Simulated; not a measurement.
# ScRh3Si, a composed functional: a self-consistent calculation at fixed positions

Program: an electronic-structure code (development build), plane waves with its own PAW datasets. The cell is a known structure type with other elements put in, then strained and with its atoms displaced. It was generated, and needn't be a real material.

## Input

Lengths are in Å, energies in eV and positions fractional. Keys for the starting density, mixing and convergence are left out.

```yaml
crystal:
  lattice:
    - [4.256272, 0.066853, 0.05308]
    - [0.066853, 4.123897, 0.060305]
    - [0.05308, 0.060305, 4.143514]
  atoms:
    - { symbol: Sc, position: [0.009859, 0.996719, 0.965561] }
    - { symbol: Rh, position: [0.017619, 0.523252, 0.491836], spin: 1.0 }
    - { symbol: Rh, position: [0.488093, 0.989016, 0.51251], spin: 1.0 }
    - { symbol: Rh, position: [0.52808, 0.490267, 0.014538], spin: 1.0 }
    - { symbol: Si, position: [0.492601, 0.489815, 0.524132] }
kpoints:
  mp_grid: { grid: [3, 3, 3], shift: [0, 0, 0] }
magnetization:
  spin_polarized: true
scf:
  occupations: { method: fermi_dirac }
hamiltonian:
  pseudopotentials: { kind: paw }
  xc:
    exchange: hjs_pbesol
    correlation: pbesol
    exx: { coeff: 0.22, omega: 0.153 }
basis:
  ecutwfc: 420
```

## Result

The hybrid ran on the mesh above. Its free energy and density were then corrected to a 4×5×4 mesh, by adding the change that a PBEsol run showed between the two meshes.

- Free energy: -21813.4044 eV per cell, -4362.6809 eV per atom (its zero depends on the PAW datasets)
- Valence electrons: 66
- k-points at the start of the run: 14
- Spin: collinear, with every site's spin moment under 0.01 μB

Electrons near each atom are the smooth valence density's integral over a sphere (radii in Å: Sc 1.40, Rh 1.40, Si 1.40). The spheres may overlap, only waves up to 11 Å⁻¹ are summed, and the values aren't ionic charges.

| Atom | Electrons |
|---|---|
| Sc 1 | 9.40 |
| Rh 2 | 16.77 |
| Rh 3 | 16.88 |
| Rh 4 | 16.84 |
| Si 5 | 6.57 |

Long-wave Fourier components of the smooth valence density, as its integral over the cell times exp(-iG·r), in electrons:

| h k l | d, Å | Re | Im |
|---|---|---|---|
| 1 0 0 | 4.254 | -7.46 | -0.75 |
| 0 0 1 | 4.141 | -7.63 | 1.18 |
| 0 1 0 | 4.121 | -7.33 | 2.07 |
| 1 1 0 | 3.007 | -3.09 | -0.14 |
| 1 0 1 | 3.004 | -3.14 | 4.33 |
| 0 1 1 | 2.964 | -3.71 | 0.77 |
| 1 0 -1 | 2.932 | -3.68 | 2.79 |
| 1 -1 0 | 2.914 | -3.79 | -3.39 |
| 0 1 -1 | 2.880 | -3.56 | -6.10 |
| 1 1 1 | 2.479 | 30.8 | -2.15 |
| 1 1 -1 | 2.390 | 29.3 | -2.31 |
| 1 -1 -1 | 2.387 | 29.7 | -2.22 |
| 1 -1 1 | 2.380 | 29.3 | -1.93 |
| 2 0 0 | 2.127 | 25.7 | -3.56 |

This state isn't known to be the ground state.
